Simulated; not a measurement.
# BeTi, a composed functional: a self-consistent calculation at fixed positions

Program: an electronic-structure code (development build), plane waves with its own PAW datasets. The cell is a known structure type with other elements put in, at an estimated volume. It was generated, and needn't be a real material.

## Input

Lengths are in Å, energies in eV and positions fractional. Keys for the starting density, mixing and convergence are left out.

```yaml
crystal:
  lattice:
    - [2.903733, 0.0, 0.0]
    - [0.0, 2.903733, 0.0]
    - [0.0, 0.0, 2.903733]
  atoms:
    - { symbol: Be, position: [0.0, 0.0, 0.0] }
    - { symbol: Ti, position: [0.5, 0.5, 0.5] }
kpoints:
  mp_grid: { grid: [6, 6, 6], shift: [0.5, 0.5, 0.5] }
magnetization:
  spin_polarized: false
scf:
  occupations: { method: gaussian, width: 0.0197 }
  lower_state_search: "off"
hamiltonian:
  pseudopotentials: { kind: paw }
  xc:
    exchange: { pbe: { weight: 1.0, kappa: 0.951, mu: 0.1296 } }
    correlation: { pbe: { weight: 1.0, beta: 0.0308 } }
basis:
  ecutwfc: 420
```

## Result

- Free energy: -2571.4815 eV per cell, -1285.7407 eV per atom (its zero depends on the PAW datasets)
- Energy extrapolated to zero smearing: -2571.4815 eV per cell
- Valence electrons: 14
- k-points at the start of the run: 10
- Spin: not polarised

Electrons near each atom are the smooth valence density's integral over a sphere (radii in Å: Be 1.31, Ti 1.40). The spheres may overlap, only waves up to 11 Å⁻¹ are summed, and the values aren't ionic charges.

| Atom | Electrons |
|---|---|
| Be 1 | 2.16 |
| Ti 2 | 11.10 |

Long-wave Fourier components of the smooth valence density, as its integral over the cell times exp(-iG·r), in electrons:

| h k l | d, Å | Re | Im |
|---|---|---|---|
| 0 0 1 | 2.904 | -6.52 | 0.00 |
| 0 1 0 | 2.904 | -6.52 | 0.00 |
| 1 0 0 | 2.904 | -6.52 | 0.00 |
| 0 1 1 | 2.053 | 5.02 | 0.00 |
| 0 1 -1 | 2.053 | 5.02 | 0.00 |
| 1 0 1 | 2.053 | 5.02 | 0.00 |
| 1 0 -1 | 2.053 | 5.02 | 0.00 |
| 1 1 0 | 2.053 | 5.02 | 0.00 |
| 1 -1 0 | 2.053 | 5.02 | 0.00 |
| 1 1 1 | 1.677 | -3.82 | 0.00 |
| 1 1 -1 | 1.677 | -3.82 | 0.00 |
| 1 -1 1 | 1.677 | -3.82 | 0.00 |
| 1 -1 -1 | 1.677 | -3.82 | 0.00 |
| 0 0 2 | 1.452 | 2.82 | 0.00 |

This state isn't known to be the ground state.
